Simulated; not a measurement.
# Tl3Se3Sb, r2SCAN0: a self-consistent calculation at fixed positions

Program: an electronic-structure code (development build), plane waves with its own PAW datasets. The cell is a crystal's, with a point defect. It was generated, and needn't be a real material.

## Input

Lengths are in Å, energies in eV and positions fractional. Keys for the starting density, mixing and convergence are left out.

```yaml
crystal:
  lattice:
    - [4.973694, 2.848947, 2.406512]
    - [-5.133076, 3.048566, 2.498613]
    - [0.093184, -5.896949, 2.451871]
  atoms:
    - { symbol: Tl, position: [0.209741, 0.212609, 0.577145] }
    - { symbol: Se, position: [0.580403, 0.206182, 0.215937] }
    - { symbol: Tl, position: [0.224865, 0.585297, 0.206801] }
    - { symbol: Se, position: [0.640659, 0.64498, 0.035701] }
    - { symbol: Se, position: [0.041448, 0.651386, 0.647218] }
    - { symbol: Tl, position: [0.656731, 0.035041, 0.660195] }
    - { symbol: Sb, position: [0.750123, 0.750855, 0.742348] }
kpoints:
  mp_grid: { grid: [2, 2, 2], shift: [0, 0, 0] }
magnetization:
  spin_polarized: false
scf:
  occupations: { method: fermi_dirac }
hamiltonian:
  pseudopotentials: { kind: paw }
  xc: r2scan0
basis:
  ecutwfc: 500
```

## Result

The hybrid ran on the mesh above. Its free energy and density were then corrected to a 3×3×3 mesh, by adding the change that an r2SCAN run showed between the two meshes.

- Free energy: -57294.7302 eV per cell, -8184.9615 eV per atom (its zero depends on the PAW datasets)
- Valence electrons: 102
- k-points at the start of the run: 8
- Spin: not polarised

Electrons near each atom are the smooth valence density's integral over a sphere (radii in Å: Tl 1.40, Se 1.40, Sb 1.40). The spheres may overlap, only waves up to 11 Å⁻¹ are summed, and the values aren't ionic charges.

| Atom | Electrons |
|---|---|
| Tl 1 | 11.15 |
| Se 2 | 14.70 |
| Tl 3 | 11.15 |
| Se 4 | 15.03 |
| Se 5 | 15.17 |
| Tl 6 | 11.52 |
| Sb 7 | 13.70 |

Long-wave Fourier components of the smooth valence density, as the integral over the cell of the density times exp(-iG·r), in electrons:

| h k l | d, Å | Re | Im |
|---|---|---|---|
| 0 1 0 | 5.720 | -9.31 | 14.4 |
| 0 0 1 | 5.656 | -4.36 | 10.4 |
| 1 0 0 | 5.554 | -9.27 | 14.9 |
| 0 1 -1 | 5.180 | 7.98 | 2.08 |
| 1 -1 0 | 5.050 | 1.68 | -3.40 |
| 1 0 -1 | 5.005 | -5.68 | -4.58 |
| 1 1 -1 | 3.788 | 7.53 | 10.2 |
| 1 -1 1 | 3.788 | 8.67 | 14.2 |
| 1 -1 -1 | 3.746 | 10.8 | -10.7 |
| 0 1 1 | 3.402 | -27.2 | 15.9 |
| 1 1 0 | 3.395 | -20.5 | 21.8 |
| 1 0 1 | 3.382 | -24.3 | 29.2 |
| 0 2 -1 | 3.095 | 2.96 | 0.35 |
| 0 1 -2 | 3.064 | -7.66 | -3.51 |

This state isn't known to be the ground state.
